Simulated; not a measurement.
# Se2Cs2H4O8, LDA: a self-consistent calculation at fixed positions

Program: an electronic-structure code (development build), plane waves with its own PAW datasets. The cell is a known structure type with other elements put in, at an estimated volume. It was generated, and needn't be a real material.

## Input

Lengths are in Å, energies in eV and positions fractional. Keys for the starting density, mixing and convergence are left out.

```yaml
crystal:
  lattice:
    - [0.0, 5.667011, 4.016876]
    - [0.0, -5.667011, 4.016876]
    - [5.877808, 0.0, -4.016876]
  atoms:
    - { symbol: Se, position: [0.0, 0.0, 0.0] }
    - { symbol: Se, position: [0.75, 0.25, 0.5] }
    - { symbol: Cs, position: [0.4877, 0.4877, 0.0] }
    - { symbol: Cs, position: [0.2377, 0.7377, 0.5] }
    - { symbol: H, position: [0.0057, 0.6463, 0.9194] }
    - { symbol: H, position: [0.7269, 0.0863, 0.0806] }
    - { symbol: H, position: [0.8363, 0.9769, 0.5806] }
    - { symbol: H, position: [0.3963, 0.2557, 0.4194] }
    - { symbol: O, position: [0.2167, 0.2729, 0.2388] }
    - { symbol: O, position: [0.0341, 0.9779, 0.7612] }
    - { symbol: O, position: [0.7279, 0.2841, 0.2612] }
    - { symbol: O, position: [0.0229, 0.4667, 0.7388] }
    - { symbol: O, position: [0.0244, 0.7852, 0.0554] }
    - { symbol: O, position: [0.7298, 0.969, 0.9446] }
    - { symbol: O, position: [0.719, 0.9798, 0.4446] }
    - { symbol: O, position: [0.5352, 0.2744, 0.5554] }
kpoints:
  mp_grid: { grid: [3, 3, 3], shift: [0.5, 0.5, 0.0] }
magnetization:
  spin_polarized: false
scf:
  occupations: { method: fermi_dirac }
  lower_state_search: "off"
hamiltonian:
  pseudopotentials: { kind: paw }
  xc: lda
basis:
  ecutwfc: 420
```

## Result

- Free energy: -26274.5510 eV per cell, -1642.1594 eV per atom (its zero depends on the PAW datasets)
- Energy extrapolated to zero smearing: -26274.4603 eV per cell
- Valence electrons: 102
- k-points at the start of the run: 8
- Spin: not polarised

Electrons near each atom are the smooth valence density's integral over a sphere (radii in Å: Se 1.40, Cs 1.40, H 0.66, O 0.95). The spheres may overlap, only waves up to 11 Å⁻¹ are summed, and the values aren't ionic charges.

| Atom | Electrons |
|---|---|
| Se 1 | 17.16 |
| Se 2 | 17.16 |
| Cs 3 | 6.67 |
| Cs 4 | 6.67 |
| H 5 | 0.86 |
| H 6 | 0.86 |
| H 7 | 0.86 |
| H 8 | 0.86 |
| O 9 | 5.64 |
| O 10 | 5.64 |
| O 11 | 5.64 |
| O 12 | 5.64 |
| O 13 | 5.86 |
| O 14 | 5.86 |
| O 15 | 5.86 |
| O 16 | 5.86 |

Long-wave Fourier components of the smooth valence density, as its integral over the cell times exp(-iG·r), in electrons:

| h k l | d, Å | Re | Im |
|---|---|---|---|
| 0 1 0 | 5.725 | 17.3 | -18.2 |
| 0 1 -1 | 5.725 | 18.2 | 17.3 |
| 1 0 0 | 5.725 | 18.2 | 17.3 |
| 1 0 -1 | 5.725 | 17.3 | -18.2 |
| 1 -1 1 | 4.080 | 35.6 | 0.00 |
| 1 -1 -1 | 4.080 | 35.6 | 0.00 |
| 0 1 1 | 3.363 | 3.18 | 18.1 |
| 0 1 -2 | 3.363 | 18.1 | -3.18 |
| 1 0 1 | 3.363 | 18.1 | -3.18 |
| 1 0 -2 | 3.363 | 3.18 | 18.1 |
| 1 1 0 | 3.316 | 29.6 | 19.4 |
| 1 1 -2 | 3.316 | 29.6 | 19.4 |
| 1 -2 0 | 3.283 | 18.1 | -2.13 |
| 1 -2 1 | 3.283 | 2.13 | 18.1 |

This state isn't known to be the ground state.
